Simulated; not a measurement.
# RbCd4Re3, a composed functional: a self-consistent calculation at fixed positions

Program: an electronic-structure code (development build), plane waves with its own PAW datasets. The cell is a known structure type with other elements put in, at an estimated volume. It was generated, and needn't be a real material.

## Input

Lengths are in Å, energies in eV and positions fractional. Keys for the starting density, mixing and convergence are left out.

```yaml
crystal:
  lattice:
    - [4.356684, 0.0, 0.0]
    - [-2.178342, 3.773002, 0.0]
    - [-2.178342, 1.257667, 11.989186]
  atoms:
    - { symbol: Rb, position: [0.5, 0.5, 0.5] }
    - { symbol: Cd, position: [0.08647, 0.91353, 0.25941] }
    - { symbol: Cd, position: [0.91353, 0.08647, 0.74059] }
    - { symbol: Cd, position: [0.30242, 0.69758, 0.90726] }
    - { symbol: Cd, position: [0.69758, 0.30242, 0.09274] }
    - { symbol: Re, position: [0.231, 0.769, 0.693] }
    - { symbol: Re, position: [0.769, 0.231, 0.307] }
    - { symbol: Re, position: [0.0, 0.0, 0.0] }
kpoints:
  mp_grid: { grid: [5, 5, 2], shift: [0.0, 0.0, 0.5] }
magnetization:
  spin_polarized: false
scf:
  occupations: { method: fermi_dirac, width: 0.0499 }
  lower_state_search: "off"
hamiltonian:
  pseudopotentials: { kind: paw }
  xc: { exchange: r2scan, correlation: pbesol }
basis:
  ecutwfc: 500
```

## Result

- Free energy: -69056.0190 eV per cell, -8632.0024 eV per atom (its zero depends on the PAW datasets)
- Energy extrapolated to zero smearing: -69055.9527 eV per cell
- Valence electrons: 134
- k-points at the start of the run: 15
- Spin: not polarised

Electrons near each atom are the smooth valence density's integral over a sphere (radii in Å: Rb 1.40, Cd 1.40, Re 1.40). The spheres may overlap, only waves up to 11 Å⁻¹ are summed, and the values aren't ionic charges.

| Atom | Electrons |
|---|---|
| Rb 1 | 7.53 |
| Cd 2 | 19.08 |
| Cd 3 | 19.08 |
| Cd 4 | 18.99 |
| Cd 5 | 18.99 |
| Re 6 | 13.56 |
| Re 7 | 13.56 |
| Re 8 | 13.44 |

Long-wave Fourier components of the smooth valence density, as its integral over the cell times exp(-iG·r), in electrons:

| h k l | d, Å | Re | Im |
|---|---|---|---|
| 0 0 1 | 11.989 | 26.0 | 0.00 |
| 0 0 2 | 5.995 | -20.9 | 0.00 |
| 0 0 3 | 3.996 | 23.4 | 0.00 |
| 0 1 0 | 3.752 | 23.4 | 0.00 |
| 1 0 0 | 3.752 | 23.4 | 0.00 |
| 1 -1 -1 | 3.752 | 23.4 | 0.00 |
| 0 1 1 | 3.693 | -14.1 | 0.00 |
| 1 0 -1 | 3.693 | -14.1 | 0.00 |
| 1 -1 0 | 3.693 | -14.1 | 0.00 |
| 1 -1 -2 | 3.479 | 21.8 | 0.00 |
| 1 0 1 | 3.479 | 21.8 | 0.00 |
| 0 1 -1 | 3.479 | 21.8 | 0.00 |
| 1 0 -2 | 3.341 | -40.2 | 0.00 |
| 1 -1 1 | 3.341 | -40.2 | 0.00 |

This state isn't known to be the ground state.
